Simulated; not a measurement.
# ScMn4Ge8, PBE: a self-consistent calculation at fixed positions

Program: an electronic-structure code (development build), plane waves with its own PAW datasets. The cell is a known structure type with other elements put in, then strained and with its atoms displaced. It was generated, and needn't be a real material.

## Input

Lengths are in Å, energies in eV and positions fractional. Keys for the starting density, mixing and convergence are left out.

```yaml
crystal:
  lattice:
    - [-0.003361, 0.004355, 5.383646]
    - [4.650616, -4.668583, 2.685138]
    - [4.651917, 4.666523, -2.690962]
  atoms:
    - { symbol: Sc, position: [0.020394, 0.986966, 0.981389] }
    - { symbol: Mn, position: [0.518881, 0.981605, 0.520089] }
    - { symbol: Mn, position: [0.473344, 0.505083, 0.963674] }
    - { symbol: Mn, position: [0.017967, 0.018816, 0.516485] }
    - { symbol: Mn, position: [0.034053, 0.480522, 0.988264] }
    - { symbol: Ge, position: [0.546436, 0.771071, 0.807904] }
    - { symbol: Ge, position: [0.23805, 0.229331, 0.770396] }
    - { symbol: Ge, position: [0.494477, 0.201703, 0.206649] }
    - { symbol: Ge, position: [0.730615, 0.786811, 0.219781] }
    - { symbol: Ge, position: [0.997979, 0.314434, 0.34451] }
    - { symbol: Ge, position: [0.375049, 0.652578, 0.325963] }
    - { symbol: Ge, position: [0.982781, 0.679574, 0.652004] }
    - { symbol: Ge, position: [0.6722, 0.330752, 0.652469] }
kpoints:
  mp_grid: { grid: [4, 3, 3], shift: [0.5, 0.5, 0.5] }
magnetization:
  spin_polarized: false
scf:
  occupations: { method: fermi_dirac }
  lower_state_search: "off"
hamiltonian:
  pseudopotentials: { kind: paw }
  xc: pbe
basis:
  ecutwfc: 420
```

## Result

- Free energy: -52087.9379 eV per cell, -4006.7645 eV per atom (its zero depends on the PAW datasets)
- Energy extrapolated to zero smearing: -52087.6516 eV per cell
- Valence electrons: 183
- k-points at the start of the run: 18
- Spin: not polarised

Electrons near each atom are the smooth valence density's integral over a sphere (radii in Å: Sc 1.40, Mn 1.40, Ge 1.40). The spheres may overlap, only waves up to 11 Å⁻¹ are summed, and the values aren't ionic charges.

| Atom | Electrons |
|---|---|
| Sc 1 | 9.32 |
| Mn 2 | 14.42 |
| Mn 3 | 14.40 |
| Mn 4 | 14.49 |
| Mn 5 | 14.48 |
| Ge 6 | 12.90 |
| Ge 7 | 13.02 |
| Ge 8 | 12.78 |
| Ge 9 | 12.80 |
| Ge 10 | 12.72 |
| Ge 11 | 12.69 |
| Ge 12 | 12.83 |
| Ge 13 | 12.81 |

Long-wave Fourier components of the smooth valence density, as its integral over the cell times exp(-iG·r), in electrons:

| h k l | d, Å | Re | Im |
|---|---|---|---|
| 0 1 0 | 6.592 | -4.55 | -1.16 |
| 0 0 1 | 6.589 | -6.47 | 7.15 |
| 0 1 -1 | 4.670 | -28.1 | 4.68 |
| 1 0 0 | 4.668 | -5.68 | 0.53 |
| 1 0 -1 | 4.662 | -8.72 | -11.6 |
| 1 1 -1 | 4.661 | -9.53 | 5.84 |
| 1 1 0 | 4.657 | -11.2 | -4.20 |
| 0 1 1 | 4.651 | -27.5 | 0.83 |
| 1 -1 0 | 3.302 | 11.2 | 11.5 |
| 1 0 1 | 3.300 | -2.01 | -2.24 |
| 1 -1 -1 | 3.297 | 1.86 | -0.86 |
| 1 1 -2 | 3.297 | -4.62 | -4.56 |
| 0 2 0 | 3.296 | -9.47 | 0.36 |
| 1 2 -1 | 3.296 | 2.80 | 5.30 |

This state isn't known to be the ground state.
